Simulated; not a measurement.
# F6Yb2P6, PBE: a self-consistent calculation at fixed positions

Program: an electronic-structure code (development build), plane waves with its own PAW datasets. The cell is a known structure type with other elements put in, then strained and with its atoms displaced. It was generated, and needn't be a real material.

## Input

Lengths are in Å, energies in eV and positions fractional. Keys for the starting density, mixing and convergence are left out.

```yaml
crystal:
  lattice:
    - [3.844793, -0.085872, -0.062724]
    - [-1.996764, 3.339225, -0.014793]
    - [-0.307324, -0.261124, 18.534061]
  atoms:
    - { symbol: F, position: [0.322833, 0.669917, 0.125125] }
    - { symbol: F, position: [0.658722, 0.334481, 0.625854] }
    - { symbol: F, position: [0.324412, 0.665301, 0.373379] }
    - { symbol: F, position: [0.675404, 0.345608, 0.87178] }
    - { symbol: Yb, position: [0.007403, 0.998819, 6.3e-05] }
    - { symbol: Yb, position: [0.991652, 0.004074, 0.498521] }
    - { symbol: P, position: [0.335769, 0.675696, 0.579923] }
    - { symbol: P, position: [0.659538, 0.32874, 0.077475] }
    - { symbol: P, position: [0.331478, 0.656607, 0.923162] }
    - { symbol: P, position: [0.681645, 0.34054, 0.426078] }
    - { symbol: F, position: [0.310979, 0.64675, 0.748946] }
    - { symbol: F, position: [0.673102, 0.322467, 0.251849] }
    - { symbol: P, position: [0.340896, 0.683738, 0.249248] }
    - { symbol: P, position: [0.671818, 0.341333, 0.749164] }
kpoints:
  mp_grid: { grid: [6, 6, 1], shift: [0.0, 0.0, 0.0] }
magnetization:
  spin_polarized: false
scf:
  occupations: { method: fermi_dirac }
  lower_state_search: "off"
hamiltonian:
  pseudopotentials: { kind: paw }
  xc: pbe
basis:
  ecutwfc: 420
```

## Result

- Free energy: -36960.3278 eV per cell, -2640.0234 eV per atom (its zero depends on the PAW datasets)
- Energy extrapolated to zero smearing: -36960.1154 eV per cell
- Valence electrons: 120
- k-points at the start of the run: 20
- Spin: not polarised

Electrons near each atom are the smooth valence density's integral over a sphere (radii in Å: F 0.96, Yb 1.40, P 1.39). The spheres may overlap, only waves up to 11 Å⁻¹ are summed, and the values aren't ionic charges.

| Atom | Electrons |
|---|---|
| F 1 | 6.59 |
| F 2 | 6.59 |
| F 3 | 6.58 |
| F 4 | 6.58 |
| Yb 5 | 22.39 |
| Yb 6 | 22.39 |
| P 7 | 4.24 |
| P 8 | 4.31 |
| P 9 | 4.30 |
| P 10 | 4.35 |
| F 11 | 6.61 |
| F 12 | 6.61 |
| P 13 | 3.77 |
| P 14 | 3.78 |

Long-wave Fourier components of the smooth valence density, as its integral over the cell times exp(-iG·r), in electrons:

| h k l | d, Å | Re | Im |
|---|---|---|---|
| 0 0 1 | 18.521 | -0.16 | -0.01 |
| 0 0 2 | 9.260 | 32.9 | 0.19 |
| 0 0 3 | 6.174 | 0.27 | -0.80 |
| 0 0 4 | 4.630 | 29.0 | 0.32 |
| 0 0 5 | 3.704 | -0.44 | -1.49 |
| 1 -1 0 | 3.385 | 10.6 | 0.03 |
| 1 -1 -1 | 3.339 | -4.14 | -3.23 |
| 1 -1 1 | 3.321 | 4.40 | -1.06 |
| 0 1 0 | 3.293 | 10.9 | -0.38 |
| 0 1 -1 | 3.258 | -4.26 | 2.40 |
| 1 0 0 | 3.253 | 13.0 | -0.27 |
| 1 0 -1 | 3.228 | 4.05 | -1.78 |
| 0 1 1 | 3.226 | 4.09 | -0.92 |
| 1 -1 -2 | 3.195 | 40.0 | -0.06 |

This state isn't known to be the ground state.
